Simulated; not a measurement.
# Sb2Mn2K, a composed functional: a self-consistent calculation at fixed positions

Program: an electronic-structure code (development build), plane waves with its own PAW datasets. The cell is a known structure type with other elements put in, at an estimated volume. It was generated, and needn't be a real material.

## Input

Lengths are in Å, energies in eV and positions fractional. Keys for the starting density, mixing and convergence are left out.

```yaml
crystal:
  lattice:
    - [4.57422497, 0.0, 0.0]
    - [-2.28711249, 3.96139957, 0.0]
    - [0.0, 0.0, 7.66708227]
  atoms:
    - { symbol: Sb, position: [0.3333, 0.6667, 0.26] }
    - { symbol: Sb, position: [0.6667, 0.3333, 0.74] }
    - { symbol: Mn, position: [0.3333, 0.6667, 0.62] }
    - { symbol: Mn, position: [0.6667, 0.3333, 0.38] }
    - { symbol: K, position: [0.0, 0.0, 0.0] }
kpoints:
  mp_grid: { grid: [5, 5, 3], shift: [0.0, 0.0, 0.0] }
magnetization:
  spin_polarized: false
scf:
  occupations: { method: fermi_dirac, width: 0.0289 }
  lower_state_search: "off"
hamiltonian:
  pseudopotentials: { kind: paw }
  xc: { exchange: r2scan, correlation: pbe }
basis:
  ecutwfc: 500
```

## Result

- Free energy: -22342.2837 eV per cell, -4468.4567 eV per atom (its zero depends on the PAW datasets)
- Energy extrapolated to zero smearing: -22342.2632 eV per cell
- Valence electrons: 69
- k-points at the start of the run: 24
- Spin: not polarised

Electrons near each atom are the smooth valence density's integral over a sphere (radii in Å: Sb 1.40, Mn 1.40, K 1.40). The spheres may overlap, only waves up to 11 Å⁻¹ are summed, and the values aren't ionic charges.

| Atom | Electrons |
|---|---|
| Sb 1 | 13.14 |
| Sb 2 | 13.14 |
| Mn 3 | 14.04 |
| Mn 4 | 14.04 |
| K 5 | 7.90 |

Long-wave Fourier components of the smooth valence density, as its integral over the cell times exp(-iG·r), in electrons:

| h k l | d, Å | Re | Im |
|---|---|---|---|
| 0 0 1 | 7.667 | -14.2 | 0.00 |
| 0 1 0 | 3.961 | -16.5 | 0.00 |
| 1 0 0 | 3.961 | -16.5 | 0.00 |
| 1 -1 0 | 3.961 | -16.6 | 0.00 |
| 0 0 2 | 3.833 | -13.6 | 0.00 |
| 0 1 1 | 3.519 | 18.5 | 0.00 |
| 0 1 -1 | 3.519 | 10.7 | 0.00 |
| 1 0 1 | 3.519 | 10.7 | 0.00 |
| 1 0 -1 | 3.519 | 18.5 | 0.00 |
| 1 -1 1 | 3.519 | 18.5 | 0.00 |
| 1 -1 -1 | 3.519 | 10.7 | 0.00 |
| 0 1 2 | 2.755 | 27.3 | 0.00 |
| 0 1 -2 | 2.755 | -2.87 | 0.00 |
| 1 0 2 | 2.755 | -2.87 | 0.00 |

This state isn't known to be the ground state.
